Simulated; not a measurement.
# Sr2V2O6, r2SCAN +U: a self-consistent calculation at fixed positions

Program: an electronic-structure code (development build), plane waves with its own PAW datasets. The cell matches entry 1512119 of the Crystallography Open Database, at 0.962 times its volume per atom.

## Input

Lengths are in Å, energies in eV and positions fractional. Keys for the starting density, mixing and convergence are left out.

```yaml
crystal:
  lattice:
    - [3.79022528, 0.0, 3.79022528]
    - [0.0, 3.79022528, 0.0]
    - [3.79022528, 0.0, -3.79022528]
  atoms:
    - { symbol: Sr, position: [0.0, 0.5, 0.5] }
    - { symbol: Sr, position: [0.5, 0.5, 0.0] }
    - { symbol: V, position: [0.0, 0.0, 0.0], spin: 2.0 }
    - { symbol: V, position: [0.5, 0.0, 0.5], spin: 2.0 }
    - { symbol: O, position: [0.25, 0.0, 0.25] }
    - { symbol: O, position: [0.75, 0.0, 0.75] }
    - { symbol: O, position: [0.0, 0.5, 0.0] }
    - { symbol: O, position: [0.5, 0.5, 0.5] }
    - { symbol: O, position: [0.25, 0.0, 0.75] }
    - { symbol: O, position: [0.75, 0.0, 0.25] }
kpoints:
  mp_grid: { grid: [4, 5, 4], shift: [0.0, 0.5, 0.0] }
magnetization:
  spin_polarized: true
scf:
  occupations: { method: fermi_dirac, width: 0.0121 }
hamiltonian:
  pseudopotentials: { kind: paw }
  xc: r2scan
  hubbard:
    projectors: all-electron-ortho-atomic
    sites: [{ species: V, l: d, u: 5.88, j: 0.67 }]
basis:
  ecutwfc: 500
```

## Result

- Free energy: -16361.5662 eV per cell, -1636.1566 eV per atom (its zero depends on the PAW datasets)
- Energy extrapolated to zero smearing: -16361.5662 eV per cell
- Valence electrons: 82
- k-points at the start of the run: 42 (the crystal's symmetry wasn't imposed)
- Spin: collinear
- Total spin moment of the cell: about 2.0 μB

Electrons near each atom are the smooth valence density's integral over a sphere (radii in Å: Sr 1.40, V 1.40, O 0.95). The spheres may overlap, only waves up to 11 Å⁻¹ are summed, and the values aren't ionic charges. The spin moments are the program's own, from other spheres that don't overlap.

| Atom | Electrons | Spin moment, μB |
|---|---|---|
| Sr 1 | 8.11 | 0.00 |
| Sr 2 | 8.11 | 0.00 |
| V 3 | 13.63 | 0.83 |
| V 4 | 13.63 | 0.83 |
| O 5 | 5.84 | -0.02 |
| O 6 | 5.84 | -0.02 |
| O 7 | 5.84 | -0.01 |
| O 8 | 5.84 | -0.01 |
| O 9 | 5.84 | -0.02 |
| O 10 | 5.84 | -0.02 |

Long-wave Fourier components of the smooth valence density, as its integral over the cell times exp(-iG·r), in electrons:

| h k l | d, Å | Re | Im |
|---|---|---|---|
| 0 1 0 | 3.790 | 17.1 | 0.00 |
| 1 0 1 | 3.790 | 17.0 | 0.00 |
| 1 0 -1 | 3.790 | 17.0 | 0.00 |
| 1 1 0 | 3.095 | -0.06 | 0.00 |
| 1 -1 0 | 3.095 | 0.06 | 0.00 |
| 0 0 2 | 2.680 | 14.5 | 0.00 |
| 1 1 1 | 2.680 | 14.4 | 0.00 |
| 1 1 -1 | 2.680 | 14.5 | 0.00 |
| 1 -1 1 | 2.680 | 14.5 | 0.00 |
| 1 -1 -1 | 2.680 | 14.4 | 0.00 |
| 2 0 0 | 2.680 | 14.4 | 0.00 |
| 1 0 2 | 2.397 | 0.06 | 0.00 |
| 1 0 -2 | 2.397 | -0.06 | 0.00 |
| 2 0 1 | 2.397 | 0.06 | 0.00 |

This state isn't known to be the ground state.
